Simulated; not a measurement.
# K4As3SbNi2, r2SCAN: a self-consistent calculation at fixed positions

Program: an electronic-structure code (development build), plane waves with its own PAW datasets. The cell is a crystal's, with a point defect. It was generated, and needn't be a real material.

## Input

Lengths are in Å, energies in eV and positions fractional. Keys for the starting density, mixing and convergence are left out.

```yaml
crystal:
  lattice:
    - [6.808505, 0.060132, -0.152212]
    - [3.341144, -6.906983, -0.162824]
    - [0.132368, -0.071856, -5.764922]
  atoms:
    - { symbol: K, position: [0.402214, 0.17849, 0.749536] }
    - { symbol: K, position: [0.594634, 0.828463, 0.23] }
    - { symbol: K, position: [0.803117, 0.418163, 0.74396] }
    - { symbol: K, position: [0.204889, 0.577238, 0.249364] }
    - { symbol: As, position: [0.277609, 0.800834, 0.731883] }
    - { symbol: As, position: [0.704309, 0.213858, 0.249303] }
    - { symbol: Sb, position: [0.087373, 0.1997, 0.260537] }
    - { symbol: As, position: [0.92439, 0.794562, 0.753592] }
    - { symbol: Ni, position: [0.986809, 0.010738, 0.983799] }
    - { symbol: Ni, position: [0.995917, 0.996978, 0.501369] }
kpoints:
  mp_grid: { grid: [3, 3, 3], shift: [0.5, 0.5, 0.5] }
magnetization:
  spin_polarized: false
scf:
  occupations: { method: gaussian, width: 0.1748 }
  lower_state_search: "off"
hamiltonian:
  pseudopotentials: { kind: paw }
  xc: r2scan
basis:
  ecutwfc: 500
```

## Result

- Free energy: -38957.9553 eV per cell, -3895.7955 eV per atom (its zero depends on the PAW datasets)
- Energy extrapolated to zero smearing: -38957.9526 eV per cell
- Valence electrons: 132
- k-points at the start of the run: 14
- Spin: not polarised

Electrons near each atom are the smooth valence density's integral over a sphere (radii in Å: K 1.40, As 1.40, Sb 1.40, Ni 1.38). The spheres may overlap, only waves up to 11 Å⁻¹ are summed, and the values aren't ionic charges.

| Atom | Electrons |
|---|---|
| K 1 | 7.83 |
| K 2 | 7.83 |
| K 3 | 7.87 |
| K 4 | 7.86 |
| As 5 | 14.17 |
| As 6 | 14.13 |
| Sb 7 | 13.39 |
| As 8 | 14.24 |
| Ni 9 | 17.77 |
| Ni 10 | 18.03 |

Long-wave Fourier components of the smooth valence density, as its integral over the cell times exp(-iG·r), in electrons:

| h k l | d, Å | Re | Im |
|---|---|---|---|
| 0 1 0 | 6.934 | 42.9 | -1.01 |
| 1 0 0 | 6.153 | 42.7 | 0.64 |
| 1 1 0 | 6.062 | 41.2 | 2.01 |
| 0 0 1 | 5.759 | -1.42 | 2.35 |
| 0 1 1 | 4.487 | -28.6 | 1.64 |
| 0 1 -1 | 4.376 | 28.1 | -3.37 |
| 1 1 1 | 4.288 | -6.44 | 3.01 |
| 1 0 1 | 4.269 | 5.87 | 7.60 |
| 1 0 -1 | 4.143 | -7.80 | -1.61 |
| 1 1 -1 | 4.071 | 2.60 | -0.79 |
| 1 -1 0 | 3.857 | 15.8 | -1.18 |
| 1 2 0 | 3.791 | 16.7 | -0.34 |
| 0 2 0 | 3.467 | -7.61 | 0.74 |
| 2 1 0 | 3.401 | 22.2 | 2.59 |

This state isn't known to be the ground state.
